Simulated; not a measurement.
# NaSn2Ga2, a composed functional: a self-consistent calculation at fixed positions

Program: an electronic-structure code (development build), plane waves with its own PAW datasets. The cell is a known structure type with other elements put in, then strained and with its atoms displaced. It was generated, and needn't be a real material.

## Input

Lengths are in Å, energies in eV and positions fractional. Keys for the starting density, mixing and convergence are left out.

```yaml
crystal:
  lattice:
    - [3.933542, 0.028998, -0.022354]
    - [-1.941658, 3.51219, -0.090217]
    - [-2.009703, 0.892364, 9.398322]
  atoms:
    - { symbol: Na, position: [0.07247, 0.009249, 0.98688] }
    - { symbol: Sn, position: [0.220584, 0.835474, 0.615842] }
    - { symbol: Sn, position: [0.840674, 0.260304, 0.371725] }
    - { symbol: Ga, position: [0.462348, 0.619592, 0.227195] }
    - { symbol: Ga, position: [0.648814, 0.405598, 0.773607] }
kpoints:
  mp_grid: { grid: [5, 5, 2], shift: [0.0, 0.5, 0.5] }
magnetization:
  spin_polarized: false
scf:
  occupations: { method: fermi_dirac }
  lower_state_search: "off"
hamiltonian:
  pseudopotentials: { kind: paw }
  xc: { exchange: r2scan, correlation: pbesol }
basis:
  ecutwfc: 500
```

## Result

- Free energy: -21175.5035 eV per cell, -4235.1007 eV per atom (its zero depends on the PAW datasets)
- Energy extrapolated to zero smearing: -21175.4517 eV per cell
- Valence electrons: 63
- k-points at the start of the run: 25
- Spin: not polarised

Electrons near each atom are the smooth valence density's integral over a sphere (radii in Å: Na 1.40, Sn 1.40, Ga 1.40). The spheres may overlap, only waves up to 11 Å⁻¹ are summed, and the values aren't ionic charges.

| Atom | Electrons |
|---|---|
| Na 1 | 8.24 |
| Sn 2 | 12.22 |
| Sn 3 | 12.25 |
| Ga 4 | 11.96 |
| Ga 5 | 11.94 |

Long-wave Fourier components of the smooth valence density, as its integral over the cell times exp(-iG·r), in electrons:

| h k l | d, Å | Re | Im |
|---|---|---|---|
| 0 0 1 | 9.409 | -6.66 | -0.04 |
| 0 0 2 | 4.705 | -12.7 | 1.45 |
| 0 1 0 | 3.520 | -4.27 | -0.47 |
| 1 0 0 | 3.414 | -2.43 | 1.23 |
| 1 0 -1 | 3.385 | -2.18 | -2.61 |
| 1 -1 -1 | 3.382 | -7.22 | 1.62 |
| 0 1 1 | 3.372 | 2.03 | 3.30 |
| 1 -1 0 | 3.332 | -2.38 | -5.88 |
| 0 1 -1 | 3.226 | 1.25 | -2.82 |
| 0 0 3 | 3.136 | 9.87 | 3.06 |
| 1 0 1 | 3.058 | 0.91 | 0.82 |
| 1 -1 -2 | 3.051 | 4.58 | -0.56 |
| 1 0 -2 | 2.997 | 36.4 | -13.8 |
| 1 -1 1 | 2.946 | 38.9 | -4.49 |

This state isn't known to be the ground state.
